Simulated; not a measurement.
# CdCo3Cl, a composed functional: a self-consistent calculation at fixed positions

Program: an electronic-structure code (development build), plane waves with its own PAW datasets. The cell is a known structure type with other elements put in, at an estimated volume. It was generated, and needn't be a real material.

## Input

Lengths are in Å, energies in eV and positions fractional. Keys for the starting density, mixing and convergence are left out.

```yaml
crystal:
  lattice:
    - [4.158007, 0.0, 0.0]
    - [0.0, 4.158007, 0.0]
    - [0.0, 0.0, 4.158007]
  atoms:
    - { symbol: Cd, position: [0.0, 0.0, 0.0] }
    - { symbol: Co, position: [0.0, 0.5, 0.5] }
    - { symbol: Co, position: [0.5, 0.0, 0.5] }
    - { symbol: Co, position: [0.5, 0.5, 0.0] }
    - { symbol: Cl, position: [0.5, 0.5, 0.5] }
kpoints:
  mp_grid: { grid: [4, 4, 4], shift: [0.0, 0.0, 0.0] }
magnetization:
  spin_polarized: false
scf:
  occupations: { method: tetrahedron }
  lower_state_search: "off"
hamiltonian:
  pseudopotentials: { kind: paw }
  xc: { exchange: { rpbe: 0.1, b88: 0.9 }, correlation: lda }
basis:
  ecutwfc: 420
```

## Result

- Free energy: -24912.2406 eV per cell, -4982.4481 eV per atom (its zero depends on the PAW datasets)
- Valence electrons: 78
- k-points at the start of the run: 10
- Spin: not polarised

Electrons near each atom are the smooth valence density's integral over a sphere (radii in Å: Cd 1.40, Co 1.39, Cl 1.28). The spheres may overlap, only waves up to 11 Å⁻¹ are summed, and the values aren't ionic charges.

| Atom | Electrons |
|---|---|
| Cd 1 | 18.81 |
| Co 2 | 16.99 |
| Co 3 | 16.99 |
| Co 4 | 16.99 |
| Cl 5 | 7.23 |

Long-wave Fourier components of the smooth valence density, as its integral over the cell times exp(-iG·r), in electrons:

| h k l | d, Å | Re | Im |
|---|---|---|---|
| 0 0 1 | 4.158 | -3.11 | 0.00 |
| 0 1 0 | 4.158 | -3.11 | 0.00 |
| 1 0 0 | 4.158 | -3.11 | 0.00 |
| 0 1 1 | 2.940 | 4.02 | 0.00 |
| 0 1 -1 | 2.940 | 4.02 | 0.00 |
| 1 0 1 | 2.940 | 4.02 | 0.00 |
| 1 0 -1 | 2.940 | 4.02 | 0.00 |
| 1 1 0 | 2.940 | 4.02 | 0.00 |
| 1 -1 0 | 2.940 | 4.02 | 0.00 |
| 1 1 1 | 2.401 | 42.2 | 0.00 |
| 1 1 -1 | 2.401 | 42.2 | 0.00 |
| 1 -1 1 | 2.401 | 42.2 | 0.00 |
| 1 -1 -1 | 2.401 | 42.2 | 0.00 |
| 0 0 2 | 2.079 | 41.3 | 0.00 |

This state isn't known to be the ground state.
